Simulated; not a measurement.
# SbO6Ba2Tb, PBE: a self-consistent calculation at fixed positions

Program: an electronic-structure code (development build), plane waves with its own PAW datasets. The cell is disordered. It was generated, and needn't be a real material.

## Input

Lengths are in Å, energies in eV and positions fractional. Keys for the starting density, mixing and convergence are left out.

```yaml
crystal:
  lattice:
    - [5.381517, -0.278182, -0.6431]
    - [0.065115, 5.440723, -0.886132]
    - [0.046131, 0.514388, 5.876636]
  atoms:
    - { symbol: Sb, position: [0.701676, 0.044606, 0.775337] }
    - { symbol: O, position: [0.578539, 0.454267, 0.082567] }
    - { symbol: O, position: [0.495162, 0.97435, 0.425867] }
    - { symbol: O, position: [0.638661, 0.163668, 0.24962] }
    - { symbol: O, position: [0.632748, 0.701951, 0.926596] }
    - { symbol: O, position: [0.045492, 0.86549, 0.602025] }
    - { symbol: O, position: [0.849776, 0.288407, 0.079857] }
    - { symbol: Ba, position: [0.205029, 0.31544, 0.767039] }
    - { symbol: Ba, position: [0.081677, 0.829755, 0.150505] }
    - { symbol: Tb, position: [0.679042, 0.563264, 0.505361] }
kpoints:
  mp_grid: { grid: [4, 4, 3], shift: [0.0, 0.0, 0.5] }
magnetization:
  spin_polarized: false
scf:
  occupations: { method: fermi_dirac }
  lower_state_search: "off"
hamiltonian:
  pseudopotentials: { kind: paw }
  xc: pbe
basis:
  ecutwfc: 420
```

## Result

- Free energy: -31719.9278 eV per cell, -3171.9928 eV per atom (its zero depends on the PAW datasets)
- Energy extrapolated to zero smearing: -31719.4593 eV per cell
- Valence electrons: 90
- k-points at the start of the run: 26
- Spin: not polarised

Electrons near each atom are the smooth valence density's integral over a sphere (radii in Å: Sb 1.40, O 0.95, Ba 1.40, Tb 1.40). The spheres may overlap, only waves up to 11 Å⁻¹ are summed, and the values aren't ionic charges.

| Atom | Electrons |
|---|---|
| Sb 1 | 13.21 |
| O 2 | 5.48 |
| O 3 | 5.54 |
| O 4 | 5.42 |
| O 5 | 5.54 |
| O 6 | 5.52 |
| O 7 | 5.54 |
| Ba 8 | 7.47 |
| Ba 9 | 7.40 |
| Tb 10 | 16.88 |

Long-wave Fourier components of the smooth valence density, as its integral over the cell times exp(-iG·r), in electrons:

| h k l | d, Å | Re | Im |
|---|---|---|---|
| 0 0 1 | 5.843 | -3.97 | 6.77 |
| 0 1 0 | 5.495 | 1.76 | 1.19 |
| 1 0 0 | 5.389 | -11.7 | 29.8 |
| 1 0 -1 | 4.214 | 6.44 | -4.93 |
| 0 1 -1 | 4.166 | 1.87 | -14.0 |
| 1 -1 0 | 3.904 | 3.98 | -6.44 |
| 0 1 1 | 3.858 | 1.07 | -3.58 |
| 1 1 0 | 3.794 | 6.31 | -2.75 |
| 1 0 1 | 3.749 | 2.70 | -0.08 |
| 1 1 -1 | 3.398 | 12.0 | 15.8 |
| 1 -1 -1 | 3.292 | 8.36 | 2.70 |
| 1 -1 1 | 3.202 | -16.5 | 19.1 |
| 1 1 1 | 3.002 | 0.28 | -1.55 |
| 0 0 2 | 2.921 | 5.53 | -5.16 |

This state isn't known to be the ground state.
